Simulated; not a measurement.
# Cs2MoBr6Na, PBE: a self-consistent calculation at fixed positions

Program: an electronic-structure code (development build), plane waves with its own PAW datasets. The cell is a known structure type with other elements put in, at an estimated volume. It was generated, and needn't be a real material.

## Input

Lengths are in Å, energies in eV and positions fractional. Keys for the starting density, mixing and convergence are left out.

```yaml
crystal:
  lattice:
    - [0.0, 5.432273, 5.432273]
    - [5.432273, 0.0, 5.432273]
    - [5.432273, 5.432273, 0.0]
  atoms:
    - { symbol: Cs, position: [0.75, 0.75, 0.75] }
    - { symbol: Cs, position: [0.25, 0.25, 0.25] }
    - { symbol: Mo, position: [0.5, 0.5, 0.5] }
    - { symbol: Br, position: [0.26496, 0.73504, 0.73504] }
    - { symbol: Br, position: [0.73504, 0.26496, 0.73504] }
    - { symbol: Br, position: [0.73504, 0.26496, 0.26496] }
    - { symbol: Br, position: [0.26496, 0.73504, 0.26496] }
    - { symbol: Br, position: [0.73504, 0.73504, 0.26496] }
    - { symbol: Br, position: [0.26496, 0.26496, 0.73504] }
    - { symbol: Na, position: [0.0, 0.0, 0.0] }
kpoints:
  mp_grid: { grid: [3, 3, 3], shift: [0.0, 0.0, 0.0] }
magnetization:
  spin_polarized: false
scf:
  occupations: { method: fermi_dirac }
  lower_state_search: "off"
hamiltonian:
  pseudopotentials: { kind: paw }
  xc: pbe
basis:
  ecutwfc: 420
```

## Result

- Free energy: -34494.8144 eV per cell, -3449.4814 eV per atom (its zero depends on the PAW datasets)
- Energy extrapolated to zero smearing: -34494.6424 eV per cell
- Valence electrons: 83
- k-points at the start of the run: 4
- Spin: not polarised

Electrons near each atom are the smooth valence density's integral over a sphere (radii in Å: Cs 1.40, Mo 1.40, Br 1.40, Na 1.40). The spheres may overlap, only waves up to 11 Å⁻¹ are summed, and the values aren't ionic charges.

| Atom | Electrons |
|---|---|
| Cs 1 | 6.68 |
| Cs 2 | 6.68 |
| Mo 3 | 12.54 |
| Br 4 | 6.14 |
| Br 5 | 6.14 |
| Br 6 | 6.14 |
| Br 7 | 6.14 |
| Br 8 | 6.14 |
| Br 9 | 6.14 |
| Na 10 | 8.26 |

Long-wave Fourier components of the smooth valence density, as its integral over the cell times exp(-iG·r), in electrons:

| h k l | d, Å | Re | Im |
|---|---|---|---|
| 0 0 1 | 6.273 | -7.08 | 0.00 |
| 0 1 0 | 6.273 | -7.08 | 0.00 |
| 1 0 0 | 6.273 | -7.08 | 0.00 |
| 1 1 1 | 6.273 | -7.08 | 0.00 |
| 0 1 1 | 5.432 | 17.8 | 0.00 |
| 1 0 1 | 5.432 | 17.8 | 0.00 |
| 1 1 0 | 5.432 | 17.8 | 0.00 |
| 0 1 -1 | 3.841 | 17.5 | 0.00 |
| 1 0 -1 | 3.841 | 17.5 | 0.00 |
| 1 1 2 | 3.841 | 17.5 | 0.00 |
| 1 2 1 | 3.841 | 17.5 | 0.00 |
| 1 -1 0 | 3.841 | 17.5 | 0.00 |
| 2 1 1 | 3.841 | 17.5 | 0.00 |
| 0 1 2 | 3.276 | -0.87 | 0.00 |

This state isn't known to be the ground state.
